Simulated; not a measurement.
# Ca2H2Br2, PBE: a self-consistent calculation at fixed positions

Program: an electronic-structure code (development build), plane waves with its own PAW datasets. The cell is strained, with displaced atoms. It was generated, and needn't be a real material.

## Input

Lengths are in Å, energies in eV and positions fractional. Keys for the starting density, mixing and convergence are left out.

```yaml
crystal:
  lattice:
    - [3.891068, 0.010634, 0.010215]
    - [0.010634, 3.880946, 0.002359]
    - [0.020946, 0.004838, 8.012725]
  atoms:
    - { symbol: Ca, position: [0.076012, 0.512117, 0.162945] }
    - { symbol: Ca, position: [0.535027, 0.039043, 0.871698] }
    - { symbol: H, position: [0.973717, 0.090634, 0.030968] }
    - { symbol: H, position: [0.516699, 0.461233, 0.028152] }
    - { symbol: Br, position: [0.928633, 0.488539, 0.64676] }
    - { symbol: Br, position: [0.482044, 0.95736, 0.315234] }
kpoints:
  mp_grid: { grid: [5, 5, 3], shift: [0.0, 0.0, 0.0] }
magnetization:
  spin_polarized: false
scf:
  occupations: { method: fermi_dirac }
  lower_state_search: "off"
hamiltonian:
  pseudopotentials: { kind: paw }
  xc: pbe
basis:
  ecutwfc: 420
```

## Result

- Free energy: -9238.8147 eV per cell, -1539.8024 eV per atom (its zero depends on the PAW datasets)
- Energy extrapolated to zero smearing: -9238.8147 eV per cell
- Valence electrons: 36
- k-points at the start of the run: 38
- Spin: not polarised

Electrons near each atom are the smooth valence density's integral over a sphere (radii in Å: Ca 1.40, H 0.66, Br 1.40). The spheres may overlap, only waves up to 11 Å⁻¹ are summed, and the values aren't ionic charges.

| Atom | Electrons |
|---|---|
| Ca 1 | 8.58 |
| Ca 2 | 8.42 |
| H 3 | 0.69 |
| H 4 | 0.70 |
| Br 5 | 6.07 |
| Br 6 | 6.15 |

Long-wave Fourier components of the smooth valence density, as its integral over the cell times exp(-iG·r), in electrons:

| h k l | d, Å | Re | Im |
|---|---|---|---|
| 0 0 1 | 8.013 | 6.49 | -2.30 |
| 0 0 2 | 4.006 | -5.79 | -1.04 |
| 1 0 0 | 3.891 | -0.98 | -0.04 |
| 0 1 0 | 3.881 | -0.47 | -1.05 |
| 1 0 1 | 3.507 | -7.07 | -4.24 |
| 0 1 1 | 3.494 | 4.17 | 1.74 |
| 1 0 -1 | 3.493 | 3.27 | 2.01 |
| 0 1 -1 | 3.491 | -0.92 | -5.24 |
| 1 0 2 | 2.799 | -2.92 | -12.2 |
| 0 1 2 | 2.789 | 1.96 | 12.8 |
| 0 1 -2 | 2.786 | 0.39 | -15.1 |
| 1 0 -2 | 2.784 | 1.12 | 14.4 |
| 1 1 0 | 2.755 | -11.9 | 2.79 |
| 1 -1 0 | 2.740 | -13.2 | 1.66 |

This state isn't known to be the ground state.
